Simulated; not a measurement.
# TeK2Cl6, a composed functional: a self-consistent calculation at fixed positions

Program: an electronic-structure code (development build), plane waves with its own PAW datasets. The cell is a slab in vacuum. It was generated, and needn't be a real material.

## Input

Lengths are in Å, energies in eV and positions fractional. Keys for the starting density, mixing and convergence are left out.

```yaml
crystal:
  lattice:
    - [7.523237, 0.0, 0.0]
    - [4.081948, 6.149048, 0.0]
    - [0.0, 0.0, 20.2644358]
  atoms:
    - { symbol: Te, position: [0.835757, 0.817501, 0.49662726] }
    - { symbol: K, position: [0.472733, 0.515078, 0.56867211] }
    - { symbol: K, position: [0.158514, 0.14614, 0.41945407] }
    - { symbol: Cl, position: [0.63775, 0.198624, 0.42535099] }
    - { symbol: Cl, position: [0.996404, 0.486699, 0.57428767] }
    - { symbol: Cl, position: [0.994202, 0.036131, 0.57938491] }
    - { symbol: Cl, position: [0.172099, 0.67118, 0.42680968] }
    - { symbol: Cl, position: [0.716967, 0.611691, 0.43105615] }
    - { symbol: Cl, position: [0.487791, 0.986099, 0.58054593] }
kpoints:
  mp_grid: { grid: [3, 3, 1], shift: [0.0, 0.0, 0.0] }
magnetization:
  spin_polarized: false
scf:
  occupations: { method: fermi_dirac }
  lower_state_search: "off"
hamiltonian:
  pseudopotentials: { kind: paw }
  xc: { exchange: { rpbe: 0.8, slater: 0.2 }, correlation: pbe }
efield:
  axis: 3
  dipole_correction: true
basis:
  ecutwfc: 420
```

## Result

- Free energy: -16442.8922 eV per cell, -1826.9880 eV per atom (its zero depends on the PAW datasets)
- Energy extrapolated to zero smearing: -16442.8922 eV per cell
- Valence electrons: 76
- k-points at the start of the run: 5
- Spin: not polarised

Electrons near each atom are the smooth valence density's integral over a sphere (radii in Å: Te 1.40, K 1.40, Cl 1.28). The spheres may overlap, only waves up to 11 Å⁻¹ are summed, and the values aren't ionic charges.

| Atom | Electrons |
|---|---|
| Te 1 | 13.67 |
| K 2 | 7.77 |
| K 3 | 7.77 |
| Cl 4 | 6.14 |
| Cl 5 | 6.13 |
| Cl 6 | 6.10 |
| Cl 7 | 6.17 |
| Cl 8 | 6.17 |
| Cl 9 | 6.11 |

Long-wave Fourier components of the smooth valence density, as its integral over the cell times exp(-iG·r), in electrons:

| h k l | d, Å | Re | Im |
|---|---|---|---|
| 0 0 1 | 20.264 | -68.3 | -0.17 |
| 0 0 2 | 10.132 | 48.1 | 0.43 |
| 0 0 3 | 6.755 | -22.0 | -0.78 |
| 1 1 0 | 6.565 | -5.26 | 7.04 |
| 1 0 0 | 6.268 | 7.43 | 9.32 |
| 1 1 1 | 6.245 | 5.66 | -7.47 |
| 1 1 -1 | 6.245 | 4.92 | -7.40 |
| 0 1 0 | 6.149 | 3.19 | 9.21 |
| 1 0 1 | 5.988 | -7.03 | -10.9 |
| 1 0 -1 | 5.988 | -7.14 | -8.19 |
| 0 1 1 | 5.884 | -3.77 | -9.47 |
| 0 1 -1 | 5.884 | -2.04 | -9.67 |
| 1 1 2 | 5.510 | -6.00 | 8.28 |
| 1 1 -2 | 5.510 | -4.80 | 8.65 |

This state isn't known to be the ground state.
